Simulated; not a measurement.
# Ga4Au4, PBEsol: a self-consistent calculation at fixed positions

Program: an electronic-structure code (development build), plane waves with its own PAW datasets. The cell is a known structure type with other elements put in, at an estimated volume. It was generated, and needn't be a real material.

## Input

Lengths are in Å, energies in eV and positions fractional. Keys for the starting density, mixing and convergence are left out.

```yaml
crystal:
  lattice:
    - [6.65981, 0.0, 0.0]
    - [0.0, 3.463834, 0.0]
    - [-0.360557, 0.0, 6.572501]
  atoms:
    - { symbol: Ga, position: [0.318, 0.25, 0.9211] }
    - { symbol: Ga, position: [0.682, 0.75, 0.0789] }
    - { symbol: Au, position: [0.4737, 0.25, 0.3092] }
    - { symbol: Au, position: [0.5263, 0.75, 0.6908] }
    - { symbol: Au, position: [0.0076, 0.25, 0.1871] }
    - { symbol: Au, position: [0.9924, 0.75, 0.8129] }
    - { symbol: Ga, position: [0.8215, 0.25, 0.5492] }
    - { symbol: Ga, position: [0.1785, 0.75, 0.4508] }
kpoints:
  mp_grid: { grid: [3, 5, 3], shift: [0.5, 0.0, 0.0] }
magnetization:
  spin_polarized: false
scf:
  occupations: { method: fermi_dirac }
  lower_state_search: "off"
hamiltonian:
  pseudopotentials: { kind: paw }
  xc: pbesol
basis:
  ecutwfc: 420
```

## Result

- Free energy: -67002.7315 eV per cell, -8375.3414 eV per atom (its zero depends on the PAW datasets)
- Energy extrapolated to zero smearing: -67002.6872 eV per cell
- Valence electrons: 128
- k-points at the start of the run: 15
- Spin: not polarised

Electrons near each atom are the smooth valence density's integral over a sphere (radii in Å: Ga 1.40, Au 1.40). The spheres may overlap, only waves up to 11 Å⁻¹ are summed, and the values aren't ionic charges.

| Atom | Electrons |
|---|---|
| Ga 1 | 11.87 |
| Ga 2 | 11.87 |
| Au 3 | 17.83 |
| Au 4 | 17.83 |
| Au 5 | 17.86 |
| Au 6 | 17.86 |
| Ga 7 | 11.92 |
| Ga 8 | 11.92 |

Long-wave Fourier components of the smooth valence density, as the integral over the cell of the density times exp(-iG·r), in electrons:

| h k l | d, Å | Re | Im |
|---|---|---|---|
| 1 0 0 | 6.650 | 0.89 | 0.00 |
| 0 0 1 | 6.572 | -0.98 | 0.00 |
| 1 0 -1 | 4.808 | 8.62 | 0.00 |
| 1 0 1 | 4.552 | 3.18 | 0.00 |
| 2 0 0 | 3.325 | 25.0 | 0.00 |
| 0 0 2 | 3.286 | -10.6 | 0.00 |
| 1 1 0 | 3.072 | -5.19 | 0.00 |
| 1 -1 0 | 3.072 | 5.19 | 0.00 |
| 0 1 1 | 3.064 | -29.9 | 0.00 |
| 0 1 -1 | 3.064 | 29.9 | 0.00 |
| 2 0 -1 | 3.035 | 7.00 | 0.00 |
| 1 0 -2 | 3.012 | -22.2 | 0.00 |
| 2 0 1 | 2.904 | -4.59 | 0.00 |
| 1 0 2 | 2.884 | 27.1 | 0.00 |

This state isn't known to be the ground state.
